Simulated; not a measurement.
# Ca11O12, PBE +U: a self-consistent calculation at fixed positions

Program: an electronic-structure code (development build), plane waves with its own PAW datasets. The cell is a crystal's, with a point defect. It was generated, and needn't be a real material.

## Input

Lengths are in Å, energies in eV and positions fractional. Keys for the starting density, mixing and convergence are left out.

```yaml
crystal:
  lattice:
    - [0.0, 4.86142705, 4.86142705]
    - [4.86142705, 0.0, 4.86142705]
    - [7.29214058, 7.29214058, 0.0]
  atoms:
    - { symbol: Ca, position: [0.0, 0.0, 0.333333333] }
    - { symbol: Ca, position: [0.009353979, 0.990646021, 0.660824178] }
    - { symbol: Ca, position: [0.990646021, 0.508763734, 0.006235986] }
    - { symbol: Ca, position: [0.0, 0.5, 0.333333333] }
    - { symbol: Ca, position: [0.000323563, 0.517860521, 0.654759653] }
    - { symbol: Ca, position: [0.499657092, 0.980982189, 0.01267854] }
    - { symbol: Ca, position: [0.5, 0.0, 0.333333333] }
    - { symbol: Ca, position: [0.508763734, 0.990646021, 0.660824178] }
    - { symbol: Ca, position: [0.491236266, 0.508763734, 0.006235986] }
    - { symbol: Ca, position: [0.5, 0.5, 0.333333333] }
    - { symbol: Ca, position: [0.499654215, 0.518460394, 0.654359737] }
    - { symbol: O, position: [0.25, 0.25, 0.166666667] }
    - { symbol: O, position: [0.25, 0.25, 0.5] }
    - { symbol: O, position: [0.258144589, 0.258144589, 0.827903608], spin: 1.0 }
    - { symbol: O, position: [0.258144589, 0.741855411, 0.172096392] }
    - { symbol: O, position: [0.25, 0.75, 0.5] }
    - { symbol: O, position: [0.258144589, 0.741855411, 0.827903608] }
    - { symbol: O, position: [0.741855411, 0.258144589, 0.172096392] }
    - { symbol: O, position: [0.75, 0.25, 0.5] }
    - { symbol: O, position: [0.741855411, 0.258144589, 0.827903608], spin: 1.0 }
    - { symbol: O, position: [0.741855411, 0.741855411, 0.172096392] }
    - { symbol: O, position: [0.75, 0.75, 0.5] }
    - { symbol: O, position: [0.75, 0.75, 0.833333333] }
kpoints:
  mp_grid: { grid: [3, 3, 2], shift: [0.0, 0.0, 0.0] }
magnetization:
  spin_polarized: true
scf:
  occupations: { method: gaussian, width: 0.0259 }
hamiltonian:
  pseudopotentials: { kind: paw }
  xc: pbe
  hubbard:
    projectors: all-electron-ortho-atomic
    sites: [{ species: O, l: p, u_eff: 8.7 }]
basis:
  ecutwfc: 420
```

## Result

- Free energy: -26804.6093 eV per cell, -1165.4178 eV per atom (its zero depends on the PAW datasets)
- Energy extrapolated to zero smearing: -26804.6093 eV per cell
- Valence electrons: 182
- k-points at the start of the run: 10
- Spin: collinear
- Total spin moment of the cell: about 2.0 μB

Electrons near each atom are the smooth valence density's integral over a sphere (radii in Å: Ca 1.40, O 0.95). The spheres may overlap, only waves up to 11 Å⁻¹ are summed, and the values aren't ionic charges. The spin moments are the program's own, from other spheres that don't overlap.

| Atom | Electrons | Spin moment, μB |
|---|---|---|
| Ca 1 | 8.53 | 0.00 |
| Ca 2 | 8.54 | 0.00 |
| Ca 3 | 8.52 | 0.00 |
| Ca 4 | 8.53 | 0.00 |
| Ca 5 | 8.54 | 0.00 |
| Ca 6 | 8.53 | 0.00 |
| Ca 7 | 8.53 | 0.00 |
| Ca 8 | 8.54 | 0.00 |
| Ca 9 | 8.52 | 0.00 |
| Ca 10 | 8.63 | 0.00 |
| Ca 11 | 8.58 | 0.02 |
| O 12 | 5.77 | 0.00 |
| O 13 | 5.77 | 0.00 |
| O 14 | 5.47 | 0.88 |
| O 15 | 5.75 | 0.00 |
| O 16 | 5.79 | 0.00 |
| O 17 | 5.73 | 0.01 |
| O 18 | 5.74 | 0.00 |
| O 19 | 5.77 | 0.00 |
| O 20 | 5.47 | 0.88 |
| O 21 | 5.75 | 0.00 |
| O 22 | 5.79 | 0.00 |
| O 23 | 5.77 | 0.00 |

Long-wave Fourier components of the smooth valence density, as its integral over the cell times exp(-iG·r), in electrons:

| h k l | d, Å | Re | Im |
|---|---|---|---|
| 0 0 1 | 8.420 | -11.8 | -3.07 |
| 1 1 1 | 5.954 | -9.41 | -0.43 |
| 0 1 1 | 5.614 | -10.9 | 1.18 |
| 1 0 1 | 5.614 | -8.41 | 0.77 |
| 0 1 0 | 5.614 | -9.67 | 5.26 |
| 1 0 0 | 5.614 | -9.73 | -0.04 |
| 1 1 2 | 4.861 | -9.20 | 0.29 |
| 1 1 0 | 4.861 | -7.28 | -0.98 |
| 0 0 2 | 4.210 | -5.97 | -4.29 |
| 0 1 2 | 4.084 | -5.69 | 0.44 |
| 1 0 2 | 4.084 | -6.31 | 1.04 |
| 0 1 -1 | 4.084 | -4.99 | 0.23 |
| 1 0 -1 | 4.084 | -7.92 | -0.57 |
| 1 1 3 | 3.438 | -6.14 | 0.73 |

This state isn't known to be the ground state.
